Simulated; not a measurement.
# GeAg2S4Ba, r2SCAN: a self-consistent calculation at fixed positions

Program: an electronic-structure code (development build), plane waves with its own PAW datasets. The cell is strained, with displaced atoms. It was generated, and needn't be a real material.

## Input

Lengths are in Å, energies in eV and positions fractional. Keys for the starting density, mixing and convergence are left out.

```yaml
crystal:
  lattice:
    - [-3.443932, 3.438115, 4.040736]
    - [3.44083, -3.444321, 4.043379]
    - [3.446248, 3.446638, -4.046021]
  atoms:
    - { symbol: Ge, position: [0.523738, 0.513461, 0.032151] }
    - { symbol: Ag, position: [0.744158, 0.237881, 0.495568] }
    - { symbol: Ag, position: [0.2489, 0.737963, 0.509288] }
    - { symbol: S, position: [0.52183, 0.526124, 0.367296] }
    - { symbol: S, position: [0.457125, 0.849107, 0.996422] }
    - { symbol: S, position: [0.17629, 0.172563, 0.635144] }
    - { symbol: S, position: [0.836833, 0.475267, 0.020394] }
    - { symbol: Ba, position: [0.006909, 0.997734, 0.997243] }
kpoints:
  mp_grid: { grid: [4, 4, 4], shift: [0.0, 0.0, 0.5] }
magnetization:
  spin_polarized: false
scf:
  occupations: { method: fermi_dirac, width: 0.0392 }
  lower_state_search: "off"
hamiltonian:
  pseudopotentials: { kind: paw }
  xc: r2scan
basis:
  ecutwfc: 500
```

## Result

- Free energy: -29105.5239 eV per cell, -3638.1905 eV per atom (its zero depends on the PAW datasets)
- Energy extrapolated to zero smearing: -29105.5239 eV per cell
- Valence electrons: 86
- k-points at the start of the run: 32
- Spin: not polarised

Electrons near each atom are the smooth valence density's integral over a sphere (radii in Å: Ge 1.40, Ag 1.40, S 1.32, Ba 1.40). The spheres may overlap, only waves up to 11 Å⁻¹ are summed, and the values aren't ionic charges.

| Atom | Electrons |
|---|---|
| Ge 1 | 13.58 |
| Ag 2 | 17.93 |
| Ag 3 | 17.99 |
| S 4 | 5.51 |
| S 5 | 5.39 |
| S 6 | 5.36 |
| S 7 | 5.53 |
| Ba 8 | 7.31 |

Long-wave Fourier components of the smooth valence density, as the integral over the cell of the density times exp(-iG·r), in electrons:

| h k l | d, Å | Re | Im |
|---|---|---|---|
| 0 1 -1 | 5.245 | -7.57 | -1.68 |
| 1 0 -1 | 5.245 | -10.8 | -0.60 |
| 0 1 0 | 5.241 | -9.61 | 0.79 |
| 1 0 0 | 5.237 | -10.3 | 0.65 |
| 0 0 1 | 4.871 | -11.4 | -2.16 |
| 1 -1 0 | 4.867 | -11.6 | 0.02 |
| 1 1 -1 | 4.042 | -18.5 | -3.99 |
| 1 -1 -1 | 3.443 | 33.3 | -0.70 |
| 1 -1 1 | 3.442 | 32.5 | -4.96 |
| 1 1 -2 | 3.113 | 38.8 | -4.59 |
| 0 2 -1 | 3.111 | 38.8 | 13.9 |
| 2 0 -1 | 3.109 | 38.1 | 9.17 |
| 1 1 0 | 3.108 | 37.9 | -8.19 |
| 1 0 -2 | 2.880 | -3.20 | 3.16 |

This state isn't known to be the ground state.
